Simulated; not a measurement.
# W, r2SCAN: a self-consistent calculation at fixed positions

Program: an electronic-structure code (development build), plane waves with its own PAW datasets. The cell matches entry 9012433 of the Crystallography Open Database, at 1.002 times its volume per atom.

## Input

Lengths are in Å, energies in eV and positions fractional. Keys for the starting density, mixing and convergence are left out.

```yaml
crystal:
  lattice:
    - [-1.58024346, 1.58024346, 1.58024346]
    - [1.58024346, -1.58024346, 1.58024346]
    - [1.58024346, 1.58024346, -1.58024346]
  atoms:
    - { symbol: W, position: [0.0, 0.0, 0.0] }
kpoints:
  mp_grid: { grid: [8, 8, 8], shift: [0.5, 0.5, 0.5] }
magnetization:
  spin_polarized: false
scf:
  occupations: { method: gaussian, width: 0.0142 }
  lower_state_search: "off"
hamiltonian:
  pseudopotentials: { kind: paw }
  xc: r2scan
basis:
  ecutwfc: 500
```

## Result

- Free energy: -10397.2926 eV per cell, -10397.2926 eV per atom (its zero depends on the PAW datasets)
- Energy extrapolated to zero smearing: -10397.2926 eV per cell
- Valence electrons: 14
- k-points at the start of the run: 26
- Spin: not polarised

Electrons near each atom are the smooth valence density's integral over a sphere (radii in Å: W 1.40). The spheres may overlap, only waves up to 11 Å⁻¹ are summed, and the values aren't ionic charges.

| Atom | Electrons |
|---|---|
| W 1 | 12.68 |

Long-wave Fourier components of the smooth valence density, as its integral over the cell times exp(-iG·r), in electrons:

| h k l | d, Å | Re | Im |
|---|---|---|---|
| 0 0 1 | 2.235 | 4.77 | 0.00 |
| 0 1 0 | 2.235 | 4.77 | 0.00 |
| 0 1 -1 | 2.235 | 4.77 | 0.00 |
| 1 0 0 | 2.235 | 4.77 | 0.00 |
| 1 0 -1 | 2.235 | 4.77 | 0.00 |
| 1 -1 0 | 2.235 | 4.77 | 0.00 |
| 1 1 -1 | 1.580 | 2.13 | 0.00 |
| 1 -1 1 | 1.580 | 2.13 | 0.00 |
| 1 -1 -1 | 1.580 | 2.13 | 0.00 |
| 0 1 1 | 1.290 | 1.01 | 0.00 |
| 0 1 -2 | 1.290 | 1.01 | 0.00 |
| 0 2 -1 | 1.290 | 1.01 | 0.00 |
| 1 0 1 | 1.290 | 1.01 | 0.00 |
| 1 0 -2 | 1.290 | 1.01 | 0.00 |

This state isn't known to be the ground state.
